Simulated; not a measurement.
# TbN, r2SCAN: a self-consistent calculation at fixed positions

Program: an electronic-structure code (development build), plane waves with its own PAW datasets. The cell is a known structure type with other elements put in, then strained and with its atoms displaced. It was generated, and needn't be a real material.

## Input

Lengths are in Å, energies in eV and positions fractional. Keys for the starting density, mixing and convergence are left out.

```yaml
crystal:
  lattice:
    - [-0.004847, 2.549024, 2.547179]
    - [2.539083, 0.001986, 2.540346]
    - [2.543401, 2.54651, -0.002333]
  atoms:
    - { symbol: Tb, position: [0.991808, 0.987625, 0.017326] }
    - { symbol: "N", position: [0.490015, 0.503129, 0.485192] }
kpoints:
  mp_grid: { grid: [6, 6, 6], shift: [0.0, 0.0, 0.5] }
magnetization:
  spin_polarized: true
scf:
  occupations: { method: fermi_dirac }
hamiltonian:
  pseudopotentials: { kind: paw }
  xc: r2scan
basis:
  ecutwfc: 500
```

## Result

- Free energy: -10345.4177 eV per cell, -5172.7088 eV per atom (its zero depends on the PAW datasets)
- Energy extrapolated to zero smearing: -10345.4110 eV per cell
- Valence electrons: 24
- k-points at the start of the run: 108
- Spin: collinear
- Total spin moment of the cell: about 6.0 μB

Electrons near each atom are the smooth valence density's integral over a sphere (radii in Å: Tb 1.40, N 1.02). The spheres may overlap, only waves up to 11 Å⁻¹ are summed, and the values aren't ionic charges. The spin moments are the program's own, from other spheres that don't overlap.

| Atom | Electrons | Spin moment, μB |
|---|---|---|
| Tb 1 | 16.70 | 5.96 |
| N 2 | 4.78 | -0.06 |

Long-wave Fourier components of the smooth valence density, as the integral over the cell of the density times exp(-iG·r), in electrons:

| h k l | d, Å | Re | Im |
|---|---|---|---|
| 1 0 0 | 2.944 | 7.86 | 0.36 |
| 0 0 1 | 2.940 | 7.81 | -1.56 |
| 1 1 1 | 2.937 | 7.88 | -0.24 |
| 0 1 0 | 2.934 | 7.81 | 0.95 |
| 1 0 1 | 2.547 | 13.0 | -0.09 |
| 1 1 0 | 2.545 | 12.9 | 1.41 |
| 0 1 1 | 2.544 | 13.0 | -0.08 |
| 1 0 -1 | 1.802 | 8.02 | 0.99 |
| 2 1 1 | 1.802 | 8.05 | 0.78 |
| 1 -1 0 | 1.800 | 8.07 | -0.04 |
| 1 1 2 | 1.800 | 8.01 | -0.21 |
| 0 1 -1 | 1.799 | 7.95 | 1.02 |
| 1 2 1 | 1.796 | 8.00 | 0.82 |
| 2 1 0 | 1.537 | 3.78 | 0.77 |

This state isn't known to be the ground state. An open f shell has many self-consistent states, and a run often ends in a higher one.
